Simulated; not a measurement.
# P2CeSr, PBE with spin-orbit coupling: a self-consistent calculation at fixed positions

Program: an electronic-structure code (development build), plane waves with its own PAW datasets. The cell is a known structure type with other elements put in, then strained and with its atoms displaced. It was generated, and needn't be a real material.

## Input

Lengths are in Å, energies in eV and positions fractional. Keys for the starting density, mixing and convergence are left out.

```yaml
crystal:
  lattice:
    - [1.993032, 3.410555, 0.037849]
    - [-1.992494, 3.410245, 0.023562]
    - [-1.969061, 1.195241, 6.63667]
  atoms:
    - { symbol: P, position: [0.174417, 0.560642, 0.723698] }
    - { symbol: P, position: [0.776104, 0.508193, 0.29579] }
    - { symbol: Ce, position: [0.528751, 0.998129, 0.491932], spin: 1, spin_axis: [-0.28029, 0.17014, 0.94472] }
    - { symbol: Sr, position: [0.010758, 0.93959, 0.025711] }
kpoints:
  mp_grid: { grid: [5, 6, 3], shift: [0.0, 0.5, 0.0] }
magnetization:
  noncollinear: true
  spin_orbit: true
scf:
  occupations: { method: fermi_dirac }
hamiltonian:
  pseudopotentials: { kind: paw_fr }
  xc: pbe
basis:
  ecutwfc: 420
```

## Result

- Free energy: -11641.4377 eV per cell, -2910.3594 eV per atom (its zero depends on the PAW datasets)
- Energy extrapolated to zero smearing: -11641.4314 eV per cell
- Valence electrons: 32
- k-points at the start of the run: 90
- Spin: spinor wavefunctions, with every site's spin moment under 0.01 μB

Electrons near each atom are the smooth valence density's integral over a sphere (radii in Å: P 1.39, Ce 1.40, Sr 1.40). The spheres may overlap, only waves up to 11 Å⁻¹ are summed, and the values aren't ionic charges.

| Atom | Electrons |
|---|---|
| P 1 | 4.67 |
| P 2 | 4.89 |
| Ce 3 | 9.62 |
| Sr 4 | 8.20 |

Long-wave Fourier components of the smooth valence density, as its integral over the cell times exp(-iG·r), in electrons:

| h k l | d, Å | Re | Im |
|---|---|---|---|
| 0 0 1 | 6.633 | -3.41 | -1.67 |
| 1 0 0 | 3.399 | 1.44 | 0.94 |
| 0 1 1 | 3.392 | 0.03 | 0.71 |
| 1 1 0 | 3.351 | -1.06 | 2.55 |
| 0 0 2 | 3.316 | 6.17 | -0.58 |
| 0 1 0 | 3.249 | 5.72 | 2.95 |
| 1 1 1 | 3.244 | 6.15 | 0.65 |
| 1 0 -1 | 3.237 | 5.85 | -1.69 |
| 1 0 1 | 2.850 | 11.1 | -1.25 |
| 0 1 2 | 2.834 | 11.3 | -0.41 |
| 1 1 -1 | 2.789 | 10.8 | 1.03 |
| 1 1 2 | 2.612 | 1.89 | -0.03 |
| 0 1 -1 | 2.599 | 0.84 | 1.90 |
| 1 0 -2 | 2.584 | 0.76 | 2.00 |

This state isn't known to be the ground state. An open f shell has many self-consistent states, and a run often ends in a higher one.
